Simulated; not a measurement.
# CrCo2Cl2, a composed functional: a self-consistent calculation at fixed positions

Program: an electronic-structure code (development build), plane waves with its own PAW datasets. The cell is a known structure type with other elements put in, at an estimated volume. It was generated, and needn't be a real material.

## Input

Lengths are in Å, energies in eV and positions fractional. Keys for the starting density, mixing and convergence are left out.

```yaml
crystal:
  lattice:
    - [-3.89522983, 0.0, 0.0]
    - [0.0, -4.07732759, 4.02284511]
    - [0.0, 4.07732759, 4.02284511]
  atoms:
    - { symbol: Cr, position: [0.0, 0.0, 0.0] }
    - { symbol: Co, position: [0.0, 0.75, 0.25] }
    - { symbol: Co, position: [0.0, 0.25, 0.75] }
    - { symbol: Cl, position: [0.5, 0.226, 0.226] }
    - { symbol: Cl, position: [0.5, 0.774, 0.774] }
kpoints:
  mp_grid: { grid: [5, 3, 3], shift: [0.0, 0.5, 0.5] }
magnetization:
  spin_polarized: false
scf:
  occupations: { method: fermi_dirac, width: 0.0226 }
  lower_state_search: "off"
hamiltonian:
  pseudopotentials: { kind: paw }
  xc: { exchange: rpbe, correlation: pbe }
basis:
  ecutwfc: 420
```

## Result

- Free energy: -15804.8356 eV per cell, -3160.9671 eV per atom (its zero depends on the PAW datasets)
- Energy extrapolated to zero smearing: -15804.8258 eV per cell
- Valence electrons: 62
- k-points at the start of the run: 12
- Spin: not polarised

Electrons near each atom are the smooth valence density's integral over a sphere (radii in Å: Cr 1.40, Co 1.39, Cl 1.28). The spheres may overlap, only waves up to 11 Å⁻¹ are summed, and the values aren't ionic charges.

| Atom | Electrons |
|---|---|
| Cr 1 | 13.69 |
| Co 2 | 16.24 |
| Co 3 | 16.24 |
| Cl 4 | 6.13 |
| Cl 5 | 6.13 |

Long-wave Fourier components of the smooth valence density, as its integral over the cell times exp(-iG·r), in electrons:

| h k l | d, Å | Re | Im |
|---|---|---|---|
| 0 0 1 | 5.727 | 14.1 | 0.00 |
| 0 1 0 | 5.727 | 14.1 | 0.00 |
| 0 1 -1 | 4.077 | -7.94 | 0.00 |
| 0 1 1 | 4.023 | 30.0 | 0.00 |
| 1 0 0 | 3.895 | 29.3 | 0.00 |
| 1 0 1 | 3.221 | 8.81 | 0.00 |
| 1 0 -1 | 3.221 | 8.81 | 0.00 |
| 1 1 0 | 3.221 | 8.81 | 0.00 |
| 1 -1 0 | 3.221 | 8.81 | 0.00 |
| 0 0 2 | 2.864 | -21.8 | 0.00 |
| 0 2 0 | 2.864 | -21.8 | 0.00 |
| 1 1 -1 | 2.817 | -21.8 | 0.00 |
| 1 -1 1 | 2.817 | -21.8 | 0.00 |
| 1 1 1 | 2.798 | 39.3 | 0.00 |

This state isn't known to be the ground state.
